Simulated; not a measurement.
# Pb2Li2CsP3Zn4, a composed functional: a self-consistent calculation at fixed positions

Program: an electronic-structure code (development build), plane waves with its own PAW datasets. The cell is a stack of two films. It was generated, and needn't be a real material.

## Input

Lengths are in Å, energies in eV and positions fractional. Keys for the starting density, mixing and convergence are left out.

```yaml
crystal:
  lattice:
    - [4.50694, 0.002168, 0.009796]
    - [0.023351, 3.686027, -0.045545]
    - [0.034464, -0.191725, 15.914447]
  atoms:
    - { symbol: Pb, position: [0.538262, 0.942937, 0.07921] }
    - { symbol: Pb, position: [0.061616, 0.915153, 0.23207] }
    - { symbol: Li, position: [0.075248, 0.401171, 0.076028] }
    - { symbol: Li, position: [0.597437, 0.420159, 0.248528] }
    - { symbol: Cs, position: [0.271605, 0.040496, 0.611314] }
    - { symbol: P, position: [0.7607, 0.560883, 0.487767] }
    - { symbol: P, position: [0.808698, 0.536017, 0.751593] }
    - { symbol: P, position: [0.273415, 0.040114, 0.91283] }
    - { symbol: Zn, position: [0.275125, 0.533929, 0.390523] }
    - { symbol: Zn, position: [0.778061, 0.070053, 0.399111] }
    - { symbol: Zn, position: [0.314376, 0.520259, 0.816931] }
    - { symbol: Zn, position: [0.790899, 0.068801, 0.844024] }
kpoints:
  mp_grid: { grid: [4, 5, 2], shift: [0.5, 0.5, 0.0] }
magnetization:
  spin_polarized: false
scf:
  occupations: { method: fermi_dirac }
  lower_state_search: "off"
hamiltonian:
  pseudopotentials: { kind: paw }
  xc:
    exchange: { pbe: { weight: 1.0, kappa: 0.672, mu: 0.1069 } }
    correlation: lyp
basis:
  ecutwfc: 420
```

## Result

- Free energy: -44613.7159 eV per cell, -3717.8097 eV per atom (its zero depends on the PAW datasets)
- Energy extrapolated to zero smearing: -44613.6466 eV per cell
- Valence electrons: 106
- k-points at the start of the run: 20
- Spin: not polarised

Electrons near each atom are the smooth valence density's integral over a sphere (radii in Å: Pb 1.40, Li 1.40, Cs 1.40, P 1.39, Zn 1.40). The spheres may overlap, only waves up to 11 Å⁻¹ are summed, and the values aren't ionic charges.

| Atom | Electrons |
|---|---|
| Pb 1 | 12.05 |
| Pb 2 | 12.09 |
| Li 3 | 2.63 |
| Li 4 | 2.69 |
| Cs 5 | 6.70 |
| P 6 | 4.44 |
| P 7 | 4.54 |
| P 8 | 4.47 |
| Zn 9 | 11.03 |
| Zn 10 | 11.38 |
| Zn 11 | 11.43 |
| Zn 12 | 11.46 |

Long-wave Fourier components of the smooth valence density, as its integral over the cell times exp(-iG·r), in electrons:

| h k l | d, Å | Re | Im |
|---|---|---|---|
| 0 0 1 | 15.911 | 1.67 | -5.68 |
| 0 0 2 | 7.955 | -9.62 | 22.3 |
| 0 0 3 | 5.304 | -15.3 | -16.4 |
| 1 0 0 | 4.507 | -1.31 | -2.80 |
| 1 0 1 | 4.341 | -6.09 | -4.56 |
| 1 0 -1 | 4.331 | -6.48 | 4.92 |
| 0 0 4 | 3.978 | -19.0 | -12.1 |
| 1 0 2 | 3.929 | -13.9 | 8.49 |
| 1 0 -2 | 3.914 | -6.23 | 0.24 |
| 0 1 0 | 3.685 | 12.9 | 0.68 |
| 0 1 -1 | 3.610 | 3.18 | 9.64 |
| 0 1 1 | 3.571 | 15.0 | -6.60 |
| 1 0 3 | 3.442 | 5.26 | 6.99 |
| 1 0 -3 | 3.427 | -10.0 | -16.9 |

This state isn't known to be the ground state.
